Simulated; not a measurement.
# MnNi, PBE: a self-consistent calculation at fixed positions

Program: an electronic-structure code (development build), plane waves with its own PAW datasets. The cell is a known structure type with other elements put in, at an estimated volume, with no exact symmetry. It was generated, and needn't be a real material.

## Input

Lengths are in Å, energies in eV and positions fractional. Keys for the starting density, mixing and convergence are left out.

```yaml
crystal:
  lattice:
    - [2.58381478, -0.03722491, 0.00395268]
    - [-1.27367035, 2.29041055, 0.09657488]
    - [0.08842041, 0.05343048, 4.16798388]
  atoms:
    - { symbol: Mn, position: [0.351658141, 0.649587507, 0.252431814], spin: 2.72, spin_axis: [0.0, 0.0, 1.0] }
    - { symbol: Ni, position: [0.672212325, 0.338627236, 0.733757001], spin: 1.21, spin_axis: [0.804, 0.0, 0.59463] }
kpoints:
  mp_grid: { grid: [8, 8, 4], shift: [0.5, 0.5, 0.0] }
magnetization:
  noncollinear: true
  spin_orbit: false
scf:
  occupations: { method: fermi_dirac, width: 0.0535 }
hamiltonian:
  pseudopotentials: { kind: paw }
  xc: pbe
basis:
  ecutwfc: 420
```

## Result

The moments were held by a constraint that the input above leaves out: spin_locking {"lock_directions": true}.

- Free energy: -9738.1309 eV per cell, -4869.0654 eV per atom (its zero depends on the PAW datasets)
- Energy extrapolated to zero smearing: -9738.1110 eV per cell
- Valence electrons: 33
- k-points at the start of the run: 128
- Spin: spinor wavefunctions
- Total spin moment of the cell: about (0.2, 0.0, 1.8) μB

Electrons near each atom are the smooth valence density's integral over a sphere (radii in Å: Mn 1.40, Ni 1.38). The spheres may overlap, only waves up to 11 Å⁻¹ are summed, and the values aren't ionic charges. The spin moments are the program's own, under a smooth weight round each atom that overlaps its neighbours', so an atom can show some of a neighbour's spin and they needn't add up to the total.

| Atom | Electrons | Spin moment (x, y, z), μB |
|---|---|---|
| Mn 1 | 14.71 | 0.00, 0.00, 1.53 |
| Ni 2 | 17.80 | 0.17, 0.00, 0.16 |

Long-wave Fourier components of the smooth valence density, as the integral over the cell of the density times exp(-iG·r), in electrons:

| h k l | d, Å | Re | Im |
|---|---|---|---|
| 0 0 1 | 4.162 | -1.76 | 3.10 |
| 0 1 0 | 2.270 | -11.0 | -2.99 |
| 1 -1 0 | 2.253 | -8.20 | -1.95 |
| 1 0 0 | 2.238 | -10.3 | 3.41 |
| 0 0 2 | 2.081 | -18.3 | -1.95 |
| 0 1 1 | 2.042 | 15.7 | -0.28 |
| 1 0 1 | 2.012 | -14.6 | -1.29 |
| 1 -1 -1 | 1.988 | -15.4 | 3.79 |
| 1 -1 1 | 1.974 | 16.4 | -2.17 |
| 0 1 -1 | 1.947 | -13.8 | 1.89 |
| 1 0 -1 | 1.933 | 15.2 | -0.36 |
| 0 1 2 | 1.579 | 6.03 | 3.15 |
| 1 0 2 | 1.562 | 8.67 | -1.97 |
| 1 -1 -2 | 1.535 | 7.11 | 0.89 |
